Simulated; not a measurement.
# Te2Rh, a composed functional: a self-consistent calculation at fixed positions

Program: an electronic-structure code (development build), plane waves with its own PAW datasets. The cell is a known structure type with other elements put in, at an estimated volume. It was generated, and needn't be a real material.

## Input

Lengths are in Å, energies in eV and positions fractional. Keys for the starting density, mixing and convergence are left out.

```yaml
crystal:
  lattice:
    - [1.9346441, 3.35089913, 0.0]
    - [-1.9346441, 3.35089913, 0.0]
    - [0.0, 0.0, 5.30839413]
  atoms:
    - { symbol: Te, position: [0.3333, 0.3334, 0.25] }
    - { symbol: Te, position: [0.6667, 0.6666, 0.75] }
    - { symbol: Rh, position: [0.0, 0.0, 0.0] }
kpoints:
  mp_grid: { grid: [5, 5, 4], shift: [0.0, 0.0, 0.5] }
magnetization:
  spin_polarized: false
scf:
  occupations: { method: fermi_dirac }
  lower_state_search: "off"
hamiltonian:
  pseudopotentials: { kind: paw }
  xc: { exchange: { b88: 0.12, rpbe: 0.88 }, correlation: pbesol }
basis:
  ecutwfc: 420
```

## Result

- Free energy: -20421.3196 eV per cell, -6807.1065 eV per atom (its zero depends on the PAW datasets)
- Energy extrapolated to zero smearing: -20421.2969 eV per cell
- Valence electrons: 49
- k-points at the start of the run: 30
- Spin: not polarised

Electrons near each atom are the smooth valence density's integral over a sphere (radii in Å: Te 1.40, Rh 1.40). The spheres may overlap, only waves up to 11 Å⁻¹ are summed, and the values aren't ionic charges.

| Atom | Electrons |
|---|---|
| Te 1 | 14.19 |
| Te 2 | 14.19 |
| Rh 3 | 16.62 |

Long-wave Fourier components of the smooth valence density, as its integral over the cell times exp(-iG·r), in electrons:

| h k l | d, Å | Re | Im |
|---|---|---|---|
| 0 0 1 | 5.308 | 14.5 | 0.00 |
| 0 1 0 | 3.351 | 1.47 | 0.00 |
| 1 0 0 | 3.351 | 1.48 | 0.00 |
| 1 1 0 | 3.351 | 1.48 | 0.00 |
| 0 1 1 | 2.834 | -5.19 | 0.00 |
| 0 1 -1 | 2.834 | 25.6 | 0.00 |
| 1 0 1 | 2.834 | -5.20 | 0.00 |
| 1 0 -1 | 2.834 | 25.6 | 0.00 |
| 1 1 1 | 2.834 | 25.6 | 0.00 |
| 1 1 -1 | 2.834 | -5.20 | 0.00 |
| 0 0 2 | 2.654 | -7.10 | 0.00 |
| 0 1 2 | 2.081 | 13.4 | 0.00 |
| 0 1 -2 | 2.081 | 13.3 | 0.00 |
| 1 0 2 | 2.081 | 13.4 | 0.00 |

This state isn't known to be the ground state.
